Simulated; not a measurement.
# Re2Lu2S6, PBE0: a self-consistent calculation at fixed positions

Program: an electronic-structure code (development build), plane waves with its own PAW datasets. The cell is a known structure type with other elements put in, at an estimated volume. It was generated, and needn't be a real material.

## Input

Lengths are in Å, energies in eV and positions fractional. Keys for the starting density, mixing and convergence are left out.

```yaml
crystal:
  lattice:
    - [3.681153, 0.0, 0.0]
    - [1.840577, -5.990652, 0.0]
    - [0.0, 0.0, -9.084743]
  atoms:
    - { symbol: Re, position: [0.74841, 0.50318, 0.75] }
    - { symbol: Re, position: [0.25159, 0.49682, 0.25] }
    - { symbol: Lu, position: [0.0, 0.0, 0.0] }
    - { symbol: Lu, position: [0.0, 0.0, 0.5] }
    - { symbol: S, position: [0.35586, 0.28828, 0.93729] }
    - { symbol: S, position: [0.64414, 0.71172, 0.43729] }
    - { symbol: S, position: [0.64414, 0.71172, 0.06271] }
    - { symbol: S, position: [0.35586, 0.28828, 0.56271] }
    - { symbol: S, position: [0.08739, 0.82522, 0.75] }
    - { symbol: S, position: [0.91261, 0.17478, 0.25] }
kpoints:
  mp_grid: { grid: [4, 2, 1], shift: [0, 0, 0] }
magnetization:
  spin_polarized: false
scf:
  occupations: { method: fermi_dirac }
hamiltonian:
  pseudopotentials: { kind: paw }
  xc: pbe0
basis:
  ecutwfc: 420
```

## Result

The hybrid ran on the mesh above. Its free energy and density were then corrected to a 5×3×2 mesh, by adding the change that a PBE run showed between the two meshes.

- Free energy: -56611.3234 eV per cell, -5661.1323 eV per atom (its zero depends on the PAW datasets)
- Valence electrons: 116
- k-points at the start of the run: 6
- Spin: not polarised

Electrons near each atom are the smooth valence density's integral over a sphere (radii in Å: Re 1.40, Lu 1.40, S 1.32). The spheres may overlap, only waves up to 11 Å⁻¹ are summed, and the values aren't ionic charges.

| Atom | Electrons |
|---|---|
| Re 1 | 13.00 |
| Re 2 | 13.00 |
| Lu 3 | 23.08 |
| Lu 4 | 23.08 |
| S 5 | 5.35 |
| S 6 | 5.35 |
| S 7 | 5.35 |
| S 8 | 5.35 |
| S 9 | 5.49 |
| S 10 | 5.49 |

Long-wave Fourier components of the smooth valence density, as its integral over the cell times exp(-iG·r), in electrons:

| h k l | d, Å | Re | Im |
|---|---|---|---|
| 0 1 0 | 5.991 | 19.0 | 0.00 |
| 0 1 1 | 5.001 | -1.78 | 0.00 |
| 0 1 -1 | 5.001 | 1.78 | 0.00 |
| 0 0 2 | 4.542 | 22.3 | 0.00 |
| 0 1 2 | 3.619 | 51.6 | 0.00 |
| 0 1 -2 | 3.619 | 51.6 | 0.00 |
| 1 0 0 | 3.519 | 34.6 | 0.00 |
| 1 1 0 | 3.519 | 34.6 | 0.00 |
| 1 0 1 | 3.281 | -10.9 | 0.00 |
| 1 0 -1 | 3.281 | 10.9 | 0.00 |
| 1 1 1 | 3.281 | 10.9 | 0.00 |
| 1 1 -1 | 3.281 | -10.9 | 0.00 |
| 0 2 0 | 2.995 | 38.0 | 0.00 |
| 0 2 1 | 2.845 | -4.87 | 0.00 |

This state isn't known to be the ground state.
